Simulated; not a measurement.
# Sr3V2O8, PBE: a self-consistent calculation at fixed positions

Program: an electronic-structure code (development build), plane waves with its own PAW datasets. The cell is strained, with displaced atoms. It was generated, and needn't be a real material.

## Input

Lengths are in Å, energies in eV and positions fractional. Keys for the starting density, mixing and convergence are left out.

```yaml
crystal:
  lattice:
    - [2.76161473, 1.67366718, 6.5560212]
    - [-2.75762102, 1.65510419, 6.55884185]
    - [-0.01407918, -3.22410985, 6.53208181]
  atoms:
    - { symbol: Sr, position: [0.01576955, 0.0081017, 0.9723406] }
    - { symbol: Sr, position: [0.76136936, 0.81638974, 0.81210978] }
    - { symbol: Sr, position: [0.20532001, 0.22184288, 0.18211436] }
    - { symbol: V, position: [0.58302358, 0.5923553, 0.5991428] }
    - { symbol: V, position: [0.41034278, 0.37746147, 0.431984] }
    - { symbol: O, position: [0.64467199, 0.66557697, 0.69712013] }
    - { symbol: O, position: [0.3354376, 0.31769174, 0.33037334] }
    - { symbol: O, position: [0.73198621, 0.23555619, 0.72050632] }
    - { symbol: O, position: [0.74861794, 0.73777936, 0.21886377] }
    - { symbol: O, position: [0.23956218, 0.74328557, 0.72415597] }
    - { symbol: O, position: [0.25671618, 0.75496712, 0.28991749] }
    - { symbol: O, position: [0.73145314, 0.29738327, 0.27064974] }
    - { symbol: O, position: [0.28798252, 0.26772616, 0.74900169] }
kpoints:
  mp_grid: { grid: [4, 4, 4], shift: [0.0, 0.5, 0.0] }
magnetization:
  spin_polarized: false
scf:
  occupations: { method: fermi_dirac }
hamiltonian:
  pseudopotentials: { kind: paw }
  xc: pbe
basis:
  ecutwfc: 420
```

## Result

- Free energy: -21010.5417 eV per cell, -1616.1955 eV per atom (its zero depends on the PAW datasets)
- Energy extrapolated to zero smearing: -21010.5417 eV per cell
- Valence electrons: 104
- k-points at the start of the run: 32
- Spin: not polarised

Electrons near each atom are the smooth valence density's integral over a sphere (radii in Å: Sr 1.40, V 1.40, O 0.95). The spheres may overlap, only waves up to 11 Å⁻¹ are summed, and the values aren't ionic charges.

| Atom | Electrons |
|---|---|
| Sr 1 | 8.05 |
| Sr 2 | 8.07 |
| Sr 3 | 8.05 |
| V 4 | 16.03 |
| V 5 | 17.17 |
| O 6 | 5.93 |
| O 7 | 5.90 |
| O 8 | 5.79 |
| O 9 | 5.70 |
| O 10 | 5.84 |
| O 11 | 5.71 |
| O 12 | 5.94 |
| O 13 | 6.02 |

Long-wave Fourier components of the smooth valence density, as its integral over the cell times exp(-iG·r), in electrons:

| h k l | d, Å | Re | Im |
|---|---|---|---|
| 1 1 1 | 6.549 | 0.10 | 0.62 |
| 0 0 1 | 4.732 | -12.9 | 3.41 |
| 1 0 0 | 4.686 | -17.1 | -1.11 |
| 0 1 0 | 4.662 | -12.4 | -2.27 |
| 1 1 0 | 4.395 | 7.61 | 1.13 |
| 0 1 1 | 4.320 | 8.01 | 4.04 |
| 1 0 1 | 4.297 | 10.5 | -0.42 |
| 2 1 1 | 3.447 | -14.3 | 0.59 |
| 1 1 2 | 3.447 | -14.6 | 2.93 |
| 1 2 1 | 3.441 | -16.4 | -0.22 |
| 2 2 2 | 3.274 | -22.9 | 0.58 |
| 2 2 1 | 3.078 | 21.8 | -0.28 |
| 1 2 2 | 3.039 | 19.4 | -1.04 |
| 2 1 2 | 3.030 | 21.5 | 0.86 |

This state isn't known to be the ground state.
